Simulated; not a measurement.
# PrGa4Mo2, r2SCAN +U: a self-consistent calculation at fixed positions

Program: an electronic-structure code (development build), plane waves with its own PAW datasets. The cell is a known structure type with other elements put in, then strained and with its atoms displaced. It was generated, and needn't be a real material.

## Input

Lengths are in Å, energies in eV and positions fractional. Keys for the starting density, mixing and convergence are left out.

```yaml
crystal:
  lattice:
    - [-3.532267, 3.486174, 2.923297]
    - [3.376379, -3.416036, 2.646658]
    - [3.532272, 3.416041, -2.837453]
  atoms:
    - { symbol: Pr, position: [0.014387, 0.007646, 0.012576], spin: 1.4 }
    - { symbol: Ga, position: [0.266929, 0.303945, 0.64356] }
    - { symbol: Ga, position: [0.353468, 0.740769, 0.02414] }
    - { symbol: Ga, position: [0.720452, 0.731943, 0.440321] }
    - { symbol: Ga, position: [0.613746, 0.282436, 0.906109] }
    - { symbol: Mo, position: [0.712202, 0.201561, 0.467086], spin: -1.4 }
    - { symbol: Mo, position: [0.265835, 0.766972, 0.528361], spin: 1.4 }
  symmetry: { detect: false, time_reversal: true }
kpoints:
  mp_grid: { grid: [4, 4, 4], shift: [0.0, 0.0, 0.5] }
magnetization:
  spin_polarized: true
scf:
  occupations: { method: fermi_dirac, width: 0.0526 }
hamiltonian:
  pseudopotentials: { kind: paw }
  xc: r2scan
  hubbard:
    projectors: all-electron-ortho-atomic
    sites:
      - { species: Mo, l: d, u: 4.75, j: 0.64 }
      - { species: Pr, l: f, u: 5.57, j: 0.71 }
basis:
  ecutwfc: 500
```

## Result

- Free energy: -32036.7500 eV per cell, -4576.6786 eV per atom (its zero depends on the PAW datasets)
- Energy extrapolated to zero smearing: -32036.7367 eV per cell
- Valence electrons: 93
- k-points at the start of the run: 32
- Spin: collinear
- Total spin moment of the cell: about 2.9 μB

Electrons near each atom are the smooth valence density's integral over a sphere (radii in Å: Pr 1.40, Ga 1.40, Mo 1.40). The spheres may overlap, only waves up to 11 Å⁻¹ are summed, and the values aren't ionic charges. The spin moments are the program's own, from other spheres that don't overlap.

| Atom | Electrons | Spin moment, μB |
|---|---|---|
| Pr 1 | 10.40 | 2.07 |
| Ga 2 | 12.42 | -0.01 |
| Ga 3 | 12.30 | 0.02 |
| Ga 4 | 12.21 | 0.04 |
| Ga 5 | 12.40 | 0.00 |
| Mo 6 | 12.70 | -2.21 |
| Mo 7 | 12.61 | 2.38 |

Long-wave Fourier components of the smooth valence density, as its integral over the cell times exp(-iG·r), in electrons:

| h k l | d, Å | Re | Im |
|---|---|---|---|
| 0 0 1 | 4.882 | -9.53 | 8.18 |
| 1 -1 0 | 4.877 | -4.85 | 1.14 |
| 1 0 -1 | 4.453 | -9.79 | -2.28 |
| 1 0 0 | 4.385 | -12.9 | -2.61 |
| 0 1 -1 | 4.279 | -10.3 | 1.95 |
| 0 1 0 | 4.218 | 4.85 | 0.75 |
| 1 -1 -1 | 3.450 | -6.76 | -5.81 |
| 1 -1 1 | 3.450 | 1.87 | -1.60 |
| 1 1 -1 | 2.781 | 24.2 | -2.47 |
| 2 -1 -1 | 2.770 | 13.8 | -3.40 |
| 2 -1 0 | 2.753 | 22.2 | 3.98 |
| 1 0 -2 | 2.745 | 20.8 | 8.89 |
| 0 1 -2 | 2.702 | 4.27 | 12.8 |
| 1 0 1 | 2.697 | 6.66 | -7.96 |

This state isn't known to be the ground state. An open f shell has many self-consistent states, and a run often ends in a higher one.
